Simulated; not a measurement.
# Eu2Ge2Se8Cd2H, PBE: a self-consistent calculation at fixed positions

Program: an electronic-structure code (development build), plane waves with its own PAW datasets. The cell is a crystal's, with a point defect. It was generated, and needn't be a real material.

## Input

Lengths are in Å, energies in eV and positions fractional. Keys for the starting density, mixing and convergence are left out.

```yaml
crystal:
  lattice:
    - [-10.505951, -0.069718, 0.080505]
    - [-0.059438, -5.251859, 3.258758]
    - [0.009469, 5.261532, 3.274161]
  atoms:
    - { symbol: Eu, position: [0.497206, 0.646125, 0.602581] }
    - { symbol: Eu, position: [0.996891, 0.635647, 0.699893] }
    - { symbol: Ge, position: [0.284359, 0.925717, 0.3827] }
    - { symbol: Ge, position: [0.78041, 0.338002, 0.953445] }
    - { symbol: Se, position: [0.224248, 0.333872, 0.473883] }
    - { symbol: Se, position: [0.742543, 0.476625, 0.373232] }
    - { symbol: Se, position: [0.416342, 0.689483, 0.153589] }
    - { symbol: Se, position: [0.57049, 0.178751, 0.689827] }
    - { symbol: Se, position: [0.080872, 0.717878, 0.143072] }
    - { symbol: Se, position: [0.943758, 0.2044, 0.73173] }
    - { symbol: Se, position: [0.732822, 0.807522, 0.947663] }
    - { symbol: Se, position: [0.223882, 0.892523, 0.712672] }
    - { symbol: Cd, position: [0.23497, 0.380017, 0.013664] }
    - { symbol: Cd, position: [0.720076, 0.059128, 0.366405] }
    - { symbol: H, position: [0.600048, 0.307002, 0.133554] }
kpoints:
  mp_grid: { grid: [2, 3, 3], shift: [0.0, 0.5, 0.5] }
magnetization:
  spin_polarized: false
scf:
  occupations: { method: fermi_dirac }
  lower_state_search: "off"
hamiltonian:
  pseudopotentials: { kind: paw }
  xc: pbe
basis:
  ecutwfc: 420
```

## Result

- Free energy: -86392.6371 eV per cell, -5759.5091 eV per atom (its zero depends on the PAW datasets)
- Energy extrapolated to zero smearing: -86391.7380 eV per cell
- Valence electrons: 231
- k-points at the start of the run: 10
- Spin: not polarised

Electrons near each atom are the smooth valence density's integral over a sphere (radii in Å: Eu 1.40, Ge 1.40, Se 1.40, Cd 1.40, H 0.66). The spheres may overlap, only waves up to 11 Å⁻¹ are summed, and the values aren't ionic charges.

| Atom | Electrons |
|---|---|
| Eu 1 | 14.70 |
| Eu 2 | 14.80 |
| Ge 3 | 13.56 |
| Ge 4 | 13.12 |
| Se 5 | 15.05 |
| Se 6 | 15.12 |
| Se 7 | 15.41 |
| Se 8 | 15.09 |
| Se 9 | 15.17 |
| Se 10 | 15.28 |
| Se 11 | 15.09 |
| Se 12 | 15.20 |
| Cd 13 | 18.79 |
| Cd 14 | 18.99 |
| H 15 | 0.54 |

Long-wave Fourier components of the smooth valence density, as the integral over the cell of the density times exp(-iG·r), in electrons:

| h k l | d, Å | Re | Im |
|---|---|---|---|
| 1 0 0 | 10.504 | 0.43 | -2.56 |
| 0 0 1 | 5.556 | -10.0 | 12.0 |
| 0 1 0 | 5.541 | -12.8 | 5.87 |
| 0 1 -1 | 5.256 | -31.1 | 6.07 |
| 2 0 0 | 5.252 | -47.8 | -14.7 |
| 1 1 0 | 4.942 | 11.8 | 1.49 |
| 1 0 1 | 4.924 | 9.26 | 14.4 |
| 1 0 -1 | 4.899 | 18.6 | -11.8 |
| 1 -1 0 | 4.861 | -25.6 | 11.5 |
| 1 1 -1 | 4.726 | -13.8 | 18.6 |
| 1 -1 1 | 4.676 | 16.3 | 11.6 |
| 2 1 0 | 3.850 | -16.5 | 20.3 |
| 2 0 1 | 3.828 | -4.33 | 41.0 |
| 2 0 -1 | 3.805 | -6.28 | -29.4 |

This state isn't known to be the ground state. Spin polarisation was switched off, and a magnetic state may lie much lower.
